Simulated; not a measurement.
# Sn2Ta2Na2, HSE06: a self-consistent calculation at fixed positions

Program: an electronic-structure code (development build), plane waves with its own PAW datasets. The cell is a known structure type with other elements put in, at an estimated volume. It was generated, and needn't be a real material.

## Input

Lengths are in Å, energies in eV and positions fractional. Keys for the starting density, mixing and convergence are left out.

```yaml
crystal:
  lattice:
    - [4.346108, 0.0, 0.0]
    - [-2.173054, 3.763841, 0.0]
    - [0.0, 0.0, 9.774548]
  atoms:
    - { symbol: Sn, position: [0.3333, 0.6667, 0.25] }
    - { symbol: Sn, position: [0.6666, 0.3333, 0.75] }
    - { symbol: Ta, position: [0.3333, 0.6667, 0.75] }
    - { symbol: Ta, position: [0.6666, 0.3333, 0.25] }
    - { symbol: Na, position: [0.0, 0.0, 0.0] }
    - { symbol: Na, position: [0.0, 0.0, 0.5] }
kpoints:
  mp_grid: { grid: [3, 3, 1], shift: [0, 0, 0] }
magnetization:
  spin_polarized: false
scf:
  occupations: { method: fermi_dirac }
hamiltonian:
  pseudopotentials: { kind: paw }
  xc: hse06
basis:
  ecutwfc: 420
```

## Result

The hybrid ran on the mesh above. Its free energy and density were then corrected to a 5×5×2 mesh, by adding the change that a PBE run showed between the two meshes.

- Free energy: -34886.7090 eV per cell, -5814.4515 eV per atom (its zero depends on the PAW datasets)
- Valence electrons: 72
- k-points at the start of the run: 4
- Spin: not polarised

Electrons near each atom are the smooth valence density's integral over a sphere (radii in Å: Sn 1.40, Ta 1.40, Na 1.40). The spheres may overlap, only waves up to 11 Å⁻¹ are summed, and the values aren't ionic charges.

| Atom | Electrons |
|---|---|
| Sn 1 | 12.84 |
| Sn 2 | 12.84 |
| Ta 3 | 11.25 |
| Ta 4 | 11.25 |
| Na 5 | 8.25 |
| Na 6 | 8.25 |

Long-wave Fourier components of the smooth valence density, as its integral over the cell times exp(-iG·r), in electrons:

| h k l | d, Å | Re | Im |
|---|---|---|---|
| 0 0 2 | 4.887 | -26.2 | 0.00 |
| 0 1 0 | 3.764 | -3.45 | 0.00 |
| 1 0 0 | 3.764 | -3.47 | -0.01 |
| 1 -1 0 | 3.764 | -3.47 | -0.01 |
| 0 1 1 | 3.512 | 2.84 | 0.00 |
| 0 1 -1 | 3.512 | -2.84 | 0.00 |
| 1 0 1 | 3.512 | -2.84 | 0.00 |
| 1 0 -1 | 3.512 | 2.84 | 0.00 |
| 1 -1 1 | 3.512 | 2.84 | 0.00 |
| 1 -1 -1 | 3.512 | -2.84 | 0.00 |
| 0 1 2 | 2.982 | 27.8 | 0.00 |
| 0 1 -2 | 2.982 | 27.8 | 0.00 |
| 1 0 2 | 2.982 | 27.8 | 0.00 |
| 1 0 -2 | 2.982 | 27.8 | 0.00 |

This state isn't known to be the ground state.
